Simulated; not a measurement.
# Zn2V4O8, PBE +U: a self-consistent calculation at fixed positions

Program: an electronic-structure code (development build), plane waves with its own PAW datasets. The cell matches entry 9009795 of the Crystallography Open Database, at 0.963 times its volume per atom.

## Input

Lengths are in Å, energies in eV and positions fractional. Keys for the starting density, mixing and convergence are left out.

```yaml
crystal:
  lattice:
    - [0.0, 4.14398868, 4.14398868]
    - [4.14398868, 0.0, 4.14398868]
    - [4.14398868, 4.14398868, 0.0]
  atoms:
    - { symbol: Zn, position: [0.0, 0.0, 0.0] }
    - { symbol: Zn, position: [0.25, 0.25, 0.25] }
    - { symbol: V, position: [0.625, 0.625, 0.625], spin: 2.0 }
    - { symbol: V, position: [0.125, 0.625, 0.625], spin: 2.0 }
    - { symbol: V, position: [0.625, 0.625, 0.125], spin: -2.0 }
    - { symbol: V, position: [0.625, 0.125, 0.625], spin: -2.0 }
    - { symbol: O, position: [0.389, 0.389, 0.389] }
    - { symbol: O, position: [0.417, 0.861, 0.861] }
    - { symbol: O, position: [0.389, 0.389, 0.833] }
    - { symbol: O, position: [0.861, 0.417, 0.861] }
    - { symbol: O, position: [0.833, 0.389, 0.389] }
    - { symbol: O, position: [0.861, 0.861, 0.861] }
    - { symbol: O, position: [0.389, 0.833, 0.389] }
    - { symbol: O, position: [0.861, 0.861, 0.417] }
kpoints:
  mp_grid: { grid: [4, 4, 4], shift: [0.0, 0.0, 0.0] }
magnetization:
  spin_polarized: true
scf:
  occupations: { method: fermi_dirac, width: 0.0528 }
hamiltonian:
  pseudopotentials: { kind: paw }
  xc: pbe
  hubbard:
    projectors: all-electron-ortho-atomic
    sites: [{ species: V, l: d, u_eff: 3.21 }]
basis:
  ecutwfc: 420
```

## Result

- Free energy: -22826.6621 eV per cell, -1630.4759 eV per atom (its zero depends on the PAW datasets)
- Energy extrapolated to zero smearing: -22826.6621 eV per cell
- Valence electrons: 124
- k-points at the start of the run: 36 (the crystal's symmetry wasn't imposed)
- Spin: collinear
- Total spin moment of the cell: about 0.0 μB

Electrons near each atom are the smooth valence density's integral over a sphere (radii in Å: Zn 1.40, V 1.40, O 0.95). The spheres may overlap, only waves up to 11 Å⁻¹ are summed, and the values aren't ionic charges. The spin moments are the program's own, from other spheres that don't overlap.

| Atom | Electrons | Spin moment, μB |
|---|---|---|
| Zn 1 | 11.66 | 0.00 |
| Zn 2 | 11.66 | 0.00 |
| V 3 | 13.24 | 1.46 |
| V 4 | 13.24 | 1.47 |
| V 5 | 13.24 | -1.47 |
| V 6 | 13.24 | -1.46 |
| O 7 | 5.83 | 0.02 |
| O 8 | 5.84 | -0.01 |
| O 9 | 5.84 | 0.01 |
| O 10 | 5.83 | -0.02 |
| O 11 | 5.84 | -0.01 |
| O 12 | 5.83 | 0.02 |
| O 13 | 5.83 | -0.02 |
| O 14 | 5.84 | 0.01 |

Long-wave Fourier components of the smooth valence density, as its integral over the cell times exp(-iG·r), in electrons:

| h k l | d, Å | Re | Im |
|---|---|---|---|
| 0 0 1 | 4.785 | -8.80 | 8.80 |
| 0 1 0 | 4.785 | -8.79 | 8.79 |
| 1 0 0 | 4.785 | -8.80 | 8.80 |
| 1 1 1 | 4.785 | -8.79 | -8.79 |
| 1 2 1 | 2.930 | 17.8 | 0.00 |
| 2 1 1 | 2.930 | 17.7 | 0.00 |
| 0 1 -1 | 2.930 | 17.7 | 0.00 |
| 1 0 -1 | 2.930 | 17.7 | 0.00 |
| 1 1 2 | 2.930 | 17.7 | 0.00 |
| 1 -1 0 | 2.930 | 17.7 | 0.00 |
| 0 1 2 | 2.499 | 16.7 | 16.7 |
| 0 2 1 | 2.499 | 16.7 | 16.7 |
| 1 0 2 | 2.499 | 16.7 | 16.7 |
| 1 1 -1 | 2.499 | 16.7 | -16.7 |

This state isn't known to be the ground state.
